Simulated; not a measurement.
# Li2Mn2Be2Pt8, a composed functional: a self-consistent calculation at fixed positions

Program: an electronic-structure code (development build), plane waves with its own PAW datasets. The cell is a known structure type with other elements put in, then strained and with its atoms displaced. It was generated, and needn't be a real material.

## Input

Lengths are in Å, energies in eV and positions fractional. Keys for the starting density, mixing and convergence are left out.

```yaml
crystal:
  lattice:
    - [3.270782, 4.915048, -0.100706]
    - [3.19885, -4.867618, 0.094027]
    - [0.007373, 0.141741, -7.229453]
  atoms:
    - { symbol: Li, position: [0.661431, 0.330567, 0.746473] }
    - { symbol: Li, position: [0.333924, 0.659743, 0.251378] }
    - { symbol: Mn, position: [0.00141, 0.000204, 0.999099] }
    - { symbol: Mn, position: [0.004326, 4.0e-06, 0.494911] }
    - { symbol: Be, position: [0.352796, 0.637465, 0.749541] }
    - { symbol: Be, position: [0.648608, 0.357926, 0.248124] }
    - { symbol: Pt, position: [0.716062, 0.762175, 0.748397] }
    - { symbol: Pt, position: [0.279429, 0.2393, 0.244472] }
    - { symbol: Pt, position: [0.761318, 0.714302, 0.252592] }
    - { symbol: Pt, position: [0.245535, 0.284837, 0.749702] }
    - { symbol: Pt, position: [0.247282, 0.762599, 0.963059] }
    - { symbol: Pt, position: [0.753938, 0.243003, 0.468256] }
    - { symbol: Pt, position: [0.747929, 0.243238, 0.032649] }
    - { symbol: Pt, position: [0.242215, 0.746817, 0.535855] }
kpoints:
  mp_grid: { grid: [4, 4, 3], shift: [0.0, 0.5, 0.5] }
magnetization:
  spin_polarized: false
scf:
  occupations: { method: fermi_dirac, width: 0.1014 }
  lower_state_search: "off"
hamiltonian:
  pseudopotentials: { kind: paw }
  xc:
    exchange: { pbe: { weight: 1.0, kappa: 0.574, mu: 0.2054 } }
    correlation: lda
basis:
  ecutwfc: 420
```

## Result

- Free energy: -109094.6659 eV per cell, -7792.4761 eV per atom (its zero depends on the PAW datasets)
- Energy extrapolated to zero smearing: -109094.3458 eV per cell
- Valence electrons: 184
- k-points at the start of the run: 24
- Spin: not polarised

Electrons near each atom are the smooth valence density's integral over a sphere (radii in Å: Li 1.40, Mn 1.40, Be 1.31, Pt 1.40). The spheres may overlap, only waves up to 11 Å⁻¹ are summed, and the values aren't ionic charges.

| Atom | Electrons |
|---|---|
| Li 1 | 3.81 |
| Li 2 | 3.69 |
| Mn 3 | 14.89 |
| Mn 4 | 14.86 |
| Be 5 | 5.29 |
| Be 6 | 5.13 |
| Pt 7 | 17.03 |
| Pt 8 | 17.05 |
| Pt 9 | 17.08 |
| Pt 10 | 17.09 |
| Pt 11 | 17.06 |
| Pt 12 | 17.01 |
| Pt 13 | 17.06 |
| Pt 14 | 17.02 |

Long-wave Fourier components of the smooth valence density, as its integral over the cell times exp(-iG·r), in electrons:

| h k l | d, Å | Re | Im |
|---|---|---|---|
| 0 0 1 | 7.225 | -0.01 | 0.49 |
| 1 0 0 | 5.432 | 18.7 | -0.60 |
| 0 1 0 | 5.359 | 19.6 | -0.18 |
| 1 -1 0 | 4.888 | 20.6 | -0.94 |
| 1 0 1 | 4.391 | 9.60 | -1.83 |
| 0 1 -1 | 4.347 | 12.0 | -0.78 |
| 1 0 -1 | 4.294 | -11.4 | 0.61 |
| 0 1 1 | 4.263 | -8.98 | -0.96 |
| 1 -1 1 | 4.125 | -12.0 | -2.25 |
| 1 -1 -1 | 3.976 | 12.1 | -0.29 |
| 0 0 2 | 3.613 | 12.1 | 0.03 |
| 1 1 0 | 3.235 | 27.6 | 0.94 |
| 1 0 2 | 3.041 | 27.3 | 1.28 |
| 0 1 -2 | 3.024 | 29.7 | -1.60 |

This state isn't known to be the ground state.
